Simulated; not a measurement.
# SeMg2Cl6, PBEsol: a self-consistent calculation at fixed positions

Program: an electronic-structure code (development build), plane waves with its own PAW datasets. The cell is a known structure type with other elements put in, at an estimated volume. It was generated, and needn't be a real material.

## Input

Lengths are in Å, energies in eV and positions fractional. Keys for the starting density, mixing and convergence are left out.

```yaml
crystal:
  lattice:
    - [0.0, 4.763616, 4.763616]
    - [4.763616, 0.0, 4.763616]
    - [4.763616, 4.763616, 0.0]
  atoms:
    - { symbol: Se, position: [0.0, 0.0, 0.0] }
    - { symbol: Mg, position: [0.25, 0.25, 0.25] }
    - { symbol: Mg, position: [0.75, 0.75, 0.75] }
    - { symbol: Cl, position: [0.755, 0.245, 0.245] }
    - { symbol: Cl, position: [0.245, 0.755, 0.245] }
    - { symbol: Cl, position: [0.245, 0.755, 0.755] }
    - { symbol: Cl, position: [0.755, 0.245, 0.755] }
    - { symbol: Cl, position: [0.245, 0.245, 0.755] }
    - { symbol: Cl, position: [0.755, 0.755, 0.245] }
kpoints:
  mp_grid: { grid: [3, 3, 3], shift: [0.0, 0.0, 0.0] }
magnetization:
  spin_polarized: false
scf:
  occupations: { method: fermi_dirac, width: 0.0299 }
  lower_state_search: "off"
hamiltonian:
  pseudopotentials: { kind: paw }
  xc: pbesol
basis:
  ecutwfc: 420
```

## Result

- Free energy: -15616.9087 eV per cell, -1735.2121 eV per atom (its zero depends on the PAW datasets)
- Energy extrapolated to zero smearing: -15616.9026 eV per cell
- Valence electrons: 78
- k-points at the start of the run: 4
- Spin: not polarised

Electrons near each atom are the smooth valence density's integral over a sphere (radii in Å: Se 1.40, Mg 1.40, Cl 1.28). The spheres may overlap, only waves up to 11 Å⁻¹ are summed, and the values aren't ionic charges.

| Atom | Electrons |
|---|---|
| Se 1 | 15.15 |
| Mg 2 | 8.50 |
| Mg 3 | 8.50 |
| Cl 4 | 6.18 |
| Cl 5 | 6.18 |
| Cl 6 | 6.18 |
| Cl 7 | 6.18 |
| Cl 8 | 6.18 |
| Cl 9 | 6.18 |

Long-wave Fourier components of the smooth valence density, as its integral over the cell times exp(-iG·r), in electrons:

| h k l | d, Å | Re | Im |
|---|---|---|---|
| 0 0 1 | 5.500 | 14.8 | 0.00 |
| 0 1 0 | 5.500 | 14.8 | 0.00 |
| 1 0 0 | 5.500 | 14.8 | 0.00 |
| 1 1 1 | 5.500 | 14.8 | 0.00 |
| 0 1 1 | 4.764 | 7.36 | 0.00 |
| 1 0 1 | 4.764 | 7.36 | 0.00 |
| 1 1 0 | 4.764 | 7.36 | 0.00 |
| 0 1 -1 | 3.368 | 17.9 | 0.00 |
| 1 0 -1 | 3.368 | 17.9 | 0.00 |
| 1 1 2 | 3.368 | 17.9 | 0.00 |
| 1 -1 0 | 3.368 | 17.9 | 0.00 |
| 1 2 1 | 3.368 | 17.9 | 0.00 |
| 2 1 1 | 3.368 | 17.9 | 0.00 |
| 0 1 2 | 2.873 | 10.2 | 0.00 |

This state isn't known to be the ground state.
